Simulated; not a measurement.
# Pb2Pt2, PBE: a self-consistent calculation at fixed positions

Program: an electronic-structure code (development build), plane waves with its own PAW datasets. The cell is a known structure type with other elements put in, at an estimated volume. It was generated, and needn't be a real material.

## Input

Lengths are in Å, energies in eV and positions fractional. Keys for the starting density, mixing and convergence are left out.

```yaml
crystal:
  lattice:
    - [3.212633, 0.0, 0.0]
    - [0.0, 4.16675, 0.0]
    - [0.0, 0.0, 7.083067]
  atoms:
    - { symbol: Pb, position: [0.25, 0.75, 0.4527] }
    - { symbol: Pb, position: [0.75, 0.25, 0.5473] }
    - { symbol: Pt, position: [0.25, 0.25, 0.2213] }
    - { symbol: Pt, position: [0.75, 0.75, 0.7787] }
kpoints:
  mp_grid: { grid: [6, 4, 3], shift: [0.0, 0.5, 0.0] }
magnetization:
  spin_polarized: false
scf:
  occupations: { method: gaussian, width: 0.1352 }
  lower_state_search: "off"
hamiltonian:
  pseudopotentials: { kind: paw }
  xc: pbe
basis:
  ecutwfc: 420
```

## Result

- Free energy: -48852.6707 eV per cell, -12213.1677 eV per atom (its zero depends on the PAW datasets)
- Energy extrapolated to zero smearing: -48852.6588 eV per cell
- Valence electrons: 64
- k-points at the start of the run: 16
- Spin: not polarised

Electrons near each atom are the smooth valence density's integral over a sphere (radii in Å: Pb 1.40, Pt 1.40). The spheres may overlap, only waves up to 11 Å⁻¹ are summed, and the values aren't ionic charges.

| Atom | Electrons |
|---|---|
| Pb 1 | 12.56 |
| Pb 2 | 12.56 |
| Pt 3 | 16.90 |
| Pt 4 | 16.90 |

Long-wave Fourier components of the smooth valence density, as its integral over the cell times exp(-iG·r), in electrons:

| h k l | d, Å | Re | Im |
|---|---|---|---|
| 0 0 1 | 7.083 | -17.5 | 0.00 |
| 0 1 1 | 3.591 | -19.5 | 0.00 |
| 0 1 -1 | 3.591 | 19.5 | 0.00 |
| 0 0 2 | 3.542 | -8.94 | 0.00 |
| 1 0 1 | 2.926 | -25.2 | 0.00 |
| 1 0 -1 | 2.926 | 25.2 | 0.00 |
| 0 1 2 | 2.699 | -13.9 | 0.00 |
| 0 1 -2 | 2.699 | 13.9 | 0.00 |
| 1 1 0 | 2.544 | -5.90 | 0.00 |
| 1 -1 0 | 2.544 | 5.90 | 0.00 |
| 1 1 1 | 2.394 | -13.8 | 0.00 |
| 1 1 -1 | 2.394 | -13.8 | 0.00 |
| 1 -1 1 | 2.394 | 13.8 | 0.00 |
| 1 -1 -1 | 2.394 | 13.8 | 0.00 |

This state isn't known to be the ground state.
